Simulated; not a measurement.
# Pt6Lu2, r2SCAN: a self-consistent calculation at fixed positions

Program: an electronic-structure code (development build), plane waves with its own PAW datasets. The cell is a slab in vacuum. It was generated, and needn't be a real material.

## Input

Lengths are in Å, energies in eV and positions fractional. Keys for the starting density, mixing and convergence are left out.

```yaml
crystal:
  lattice:
    - [4.074059, 0.0, 0.0]
    - [-0.117046, 4.10147, 0.0]
    - [0.0, 0.0, 18.964297]
  atoms:
    - { symbol: Pt, position: [0.010944, 0.608631, 0.178804] }
    - { symbol: Pt, position: [0.041001, 0.511228, 0.383013] }
    - { symbol: Pt, position: [0.471893, 0.041271, 0.154371] }
    - { symbol: Pt, position: [0.584802, 0.024325, 0.387009] }
    - { symbol: Pt, position: [0.491111, 0.565922, 0.048213] }
    - { symbol: Pt, position: [0.49397, 0.487727, 0.278682] }
    - { symbol: Lu, position: [0.022092, 0.981075, 0.066283] }
    - { symbol: Lu, position: [0.031939, 0.043745, 0.269469] }
kpoints:
  mp_grid: { grid: [5, 5, 1], shift: [0.0, 0.5, 0.0] }
magnetization:
  spin_polarized: false
scf:
  occupations: { method: fermi_dirac }
  lower_state_search: "off"
hamiltonian:
  pseudopotentials: { kind: paw }
  xc: r2scan
basis:
  ecutwfc: 500
```

## Result

- Free energy: -104710.3468 eV per cell, -13088.7933 eV per atom (its zero depends on the PAW datasets)
- Energy extrapolated to zero smearing: -104710.2646 eV per cell
- Valence electrons: 158
- k-points at the start of the run: 13
- Spin: not polarised

Electrons near each atom are the smooth valence density's integral over a sphere (radii in Å: Pt 1.40, Lu 1.40). The spheres may overlap, only waves up to 11 Å⁻¹ are summed, and the values aren't ionic charges.

| Atom | Electrons |
|---|---|
| Pt 1 | 17.22 |
| Pt 2 | 16.85 |
| Pt 3 | 17.17 |
| Pt 4 | 16.82 |
| Pt 5 | 16.99 |
| Pt 6 | 17.07 |
| Lu 7 | 23.19 |
| Lu 8 | 23.22 |

Long-wave Fourier components of the smooth valence density, as its integral over the cell times exp(-iG·r), in electrons:

| h k l | d, Å | Re | Im |
|---|---|---|---|
| 0 0 1 | 18.964 | 24.4 | -111 |
| 0 0 2 | 9.482 | -21.6 | -10.9 |
| 0 0 3 | 6.321 | 20.0 | -25.6 |
| 0 0 4 | 4.741 | -9.63 | -22.9 |
| 0 1 0 | 4.101 | 15.4 | 5.47 |
| 1 0 0 | 4.072 | 13.6 | -7.96 |
| 0 1 1 | 4.009 | 9.25 | -0.16 |
| 0 1 -1 | 4.009 | 8.58 | 21.9 |
| 1 0 1 | 3.982 | -3.95 | -19.3 |
| 1 0 -1 | 3.982 | 8.86 | 5.29 |
| 0 0 5 | 3.793 | 4.88 | -21.0 |
| 0 1 2 | 3.764 | 10.2 | -3.69 |
| 0 1 -2 | 3.764 | -11.2 | 19.3 |
| 1 0 2 | 3.742 | -15.4 | 0.34 |

This state isn't known to be the ground state.
